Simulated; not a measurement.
# V4Co4Ru4, a composed functional: a self-consistent calculation at fixed positions

Program: an electronic-structure code (development build), plane waves with its own PAW datasets. The cell is a known structure type with other elements put in, at an estimated volume. It was generated, and needn't be a real material.

## Input

Lengths are in Å, energies in eV and positions fractional. Keys for the starting density, mixing and convergence are left out.

```yaml
crystal:
  lattice:
    - [5.817667, 0.0, 0.0]
    - [0.0, 3.514287, 0.0]
    - [0.0, 0.0, 6.699464]
  atoms:
    - { symbol: V, position: [0.025, 0.25, 0.82161] }
    - { symbol: V, position: [0.475, 0.75, 0.32161] }
    - { symbol: V, position: [0.525, 0.25, 0.67839] }
    - { symbol: V, position: [0.975, 0.75, 0.17839] }
    - { symbol: Co, position: [0.14461, 0.25, 0.4399] }
    - { symbol: Co, position: [0.35539, 0.75, 0.9399] }
    - { symbol: Co, position: [0.64461, 0.25, 0.0601] }
    - { symbol: Co, position: [0.85539, 0.75, 0.5601] }
    - { symbol: Ru, position: [0.2666, 0.25, 0.1243] }
    - { symbol: Ru, position: [0.2334, 0.75, 0.6243] }
    - { symbol: Ru, position: [0.7666, 0.25, 0.3757] }
    - { symbol: Ru, position: [0.7334, 0.75, 0.8757] }
kpoints:
  mp_grid: { grid: [3, 5, 3], shift: [0.0, 0.0, 0.5] }
magnetization:
  spin_polarized: false
scf:
  occupations: { method: gaussian, width: 0.0259 }
  lower_state_search: "off"
hamiltonian:
  pseudopotentials: { kind: paw }
  xc: { exchange: rpbe, correlation: pbe }
basis:
  ecutwfc: 420
```

## Result

- Free energy: -55728.2203 eV per cell, -4644.0184 eV per atom (its zero depends on the PAW datasets)
- Energy extrapolated to zero smearing: -55728.2175 eV per cell
- Valence electrons: 184
- k-points at the start of the run: 12
- Spin: not polarised

Electrons near each atom are the smooth valence density's integral over a sphere (radii in Å: V 1.40, Co 1.39, Ru 1.40). The spheres may overlap, only waves up to 11 Å⁻¹ are summed, and the values aren't ionic charges.

| Atom | Electrons |
|---|---|
| V 1 | 12.77 |
| V 2 | 12.77 |
| V 3 | 12.77 |
| V 4 | 12.77 |
| Co 5 | 18.00 |
| Co 6 | 18.00 |
| Co 7 | 18.00 |
| Co 8 | 18.00 |
| Ru 9 | 16.14 |
| Ru 10 | 16.14 |
| Ru 11 | 16.14 |
| Ru 12 | 16.14 |

Long-wave Fourier components of the smooth valence density, as its integral over the cell times exp(-iG·r), in electrons:

| h k l | d, Å | Re | Im |
|---|---|---|---|
| 1 0 1 | 4.393 | -19.3 | 0.00 |
| 1 0 -1 | 4.393 | -19.3 | 0.00 |
| 0 0 2 | 3.350 | 16.7 | 0.00 |
| 0 1 1 | 3.112 | -16.2 | 0.00 |
| 0 1 -1 | 3.112 | 16.2 | 0.00 |
| 2 0 0 | 2.909 | -17.8 | 0.00 |
| 1 0 2 | 2.903 | -6.46 | 0.00 |
| 1 0 -2 | 2.903 | 6.46 | 0.00 |
| 1 1 1 | 2.744 | 8.10 | 0.00 |
| 1 1 -1 | 2.744 | 8.10 | 0.00 |
| 1 -1 1 | 2.744 | -8.10 | 0.00 |
| 1 -1 -1 | 2.744 | -8.10 | 0.00 |
| 2 0 1 | 2.668 | -3.43 | 0.00 |
| 2 0 -1 | 2.668 | 3.43 | 0.00 |

This state isn't known to be the ground state.
